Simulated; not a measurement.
# SLa, RPBE: a self-consistent calculation at fixed positions

Program: an electronic-structure code (development build), plane waves with its own PAW datasets. The cell is a known structure type with other elements put in, at an estimated volume. It was generated, and needn't be a real material.

## Input

Lengths are in Å, energies in eV and positions fractional. Keys for the starting density, mixing and convergence are left out.

```yaml
crystal:
  lattice:
    - [0.0, 3.107238, 3.107238]
    - [3.107238, 0.0, 3.107238]
    - [3.107238, 3.107238, 0.0]
  atoms:
    - { symbol: S, position: [0.5, 0.5, 0.5] }
    - { symbol: La, position: [0.0, 0.0, 0.0] }
kpoints:
  mp_grid: { grid: [5, 5, 5], shift: [0.0, 0.0, 0.0] }
magnetization:
  spin_polarized: false
scf:
  occupations: { method: fermi_dirac, width: 0.0745 }
  lower_state_search: "off"
hamiltonian:
  pseudopotentials: { kind: paw }
  xc: rpbe
basis:
  ecutwfc: 420
```

## Result

- Free energy: -7169.3483 eV per cell, -3584.6741 eV per atom (its zero depends on the PAW datasets)
- Energy extrapolated to zero smearing: -7169.3350 eV per cell
- Valence electrons: 17
- k-points at the start of the run: 10
- Spin: not polarised

Electrons near each atom are the smooth valence density's integral over a sphere (radii in Å: S 1.32, La 1.40). The spheres may overlap, only waves up to 11 Å⁻¹ are summed, and the values aren't ionic charges.

| Atom | Electrons |
|---|---|
| S 1 | 5.31 |
| La 2 | 8.14 |

Long-wave Fourier components of the smooth valence density, as its integral over the cell times exp(-iG·r), in electrons:

| h k l | d, Å | Re | Im |
|---|---|---|---|
| 0 0 1 | 3.588 | 1.73 | 0.00 |
| 0 1 0 | 3.588 | 1.73 | 0.00 |
| 1 0 0 | 3.588 | 1.73 | 0.00 |
| 1 1 1 | 3.588 | 1.73 | 0.00 |
| 0 1 1 | 3.107 | 7.04 | 0.00 |
| 1 0 1 | 3.107 | 7.04 | 0.00 |
| 1 1 0 | 3.107 | 7.04 | 0.00 |
| 0 1 -1 | 2.197 | 3.16 | 0.00 |
| 1 0 -1 | 2.197 | 3.16 | 0.00 |
| 1 1 2 | 2.197 | 3.16 | 0.00 |
| 1 2 1 | 2.197 | 3.16 | 0.00 |
| 1 -1 0 | 2.197 | 3.16 | 0.00 |
| 2 1 1 | 2.197 | 3.16 | 0.00 |
| 0 1 2 | 1.874 | 0.61 | 0.00 |

This state isn't known to be the ground state.
